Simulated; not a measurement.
# SrSnHGaCePb3, r2SCAN: a self-consistent calculation at fixed positions

Program: an electronic-structure code (development build), plane waves with its own PAW datasets. The cell is a stack of two films. It was generated, and needn't be a real material.

## Input

Lengths are in Å, energies in eV and positions fractional. Keys for the starting density, mixing and convergence are left out.

```yaml
crystal:
  lattice:
    - [5.081475, 0.100795, -0.015348]
    - [-0.093695, -4.615482, -0.095093]
    - [-0.028867, 0.192404, 9.389633]
  atoms:
    - { symbol: Sr, position: [0.156026, 0.338207, 0.205406] }
    - { symbol: Sn, position: [0.603682, 0.855428, 0.330379] }
    - { symbol: H, position: [0.062614, 0.862997, 0.073854] }
    - { symbol: Ga, position: [0.76333, 0.855626, 0.06291] }
    - { symbol: Ce, position: [0.426469, 0.195233, 0.595055] }
    - { symbol: Pb, position: [0.412824, 0.707611, 0.850197] }
    - { symbol: Pb, position: [0.917664, 0.724284, 0.600734] }
    - { symbol: Pb, position: [0.911238, 0.210477, 0.857296] }
kpoints:
  mp_grid: { grid: [4, 4, 2], shift: [0.0, 0.0, 0.0] }
magnetization:
  spin_polarized: false
scf:
  occupations: { method: fermi_dirac, width: 0.0102 }
  lower_state_search: standard
hamiltonian:
  pseudopotentials: { kind: paw }
  xc: r2scan
basis:
  ecutwfc: 500
```

## Result

- Free energy: -55753.6032 eV per cell, -6969.2004 eV per atom (its zero depends on the PAW datasets)
- Energy extrapolated to zero smearing: -55753.6021 eV per cell
- Valence electrons: 92
- k-points at the start of the run: 20
- Spin: not polarised

Electrons near each atom are the smooth valence density's integral over a sphere (radii in Å: Sr 1.40, Sn 1.40, H 0.66, Ga 1.40, Ce 1.40, Pb 1.40). The spheres may overlap, only waves up to 11 Å⁻¹ are summed, and the values aren't ionic charges.

| Atom | Electrons |
|---|---|
| Sr 1 | 7.97 |
| Sn 2 | 12.33 |
| H 3 | 0.72 |
| Ga 4 | 12.31 |
| Ce 5 | 9.29 |
| Pb 6 | 12.09 |
| Pb 7 | 12.09 |
| Pb 8 | 12.10 |

Long-wave Fourier components of the smooth valence density, as its integral over the cell times exp(-iG·r), in electrons:

| h k l | d, Å | Re | Im |
|---|---|---|---|
| 0 0 1 | 9.383 | 4.88 | 9.02 |
| 1 0 0 | 5.078 | -1.23 | 13.8 |
| 0 0 2 | 4.692 | -2.95 | 0.23 |
| 0 1 0 | 4.610 | 11.2 | 15.2 |
| 1 0 -1 | 4.480 | 1.86 | -0.63 |
| 1 0 1 | 4.452 | 8.61 | 8.34 |
| 0 1 -1 | 4.207 | -1.48 | 4.96 |
| 0 1 1 | 4.072 | 5.05 | -5.02 |
| 1 -1 0 | 3.484 | 9.03 | 21.5 |
| 1 0 -2 | 3.459 | 2.24 | 19.6 |
| 1 0 2 | 3.434 | 4.74 | -3.10 |
| 0 1 -2 | 3.358 | 3.35 | 4.62 |
| 1 1 0 | 3.347 | -17.0 | 3.05 |
| 1 -1 1 | 3.294 | 11.4 | 14.4 |

This state isn't known to be the ground state.
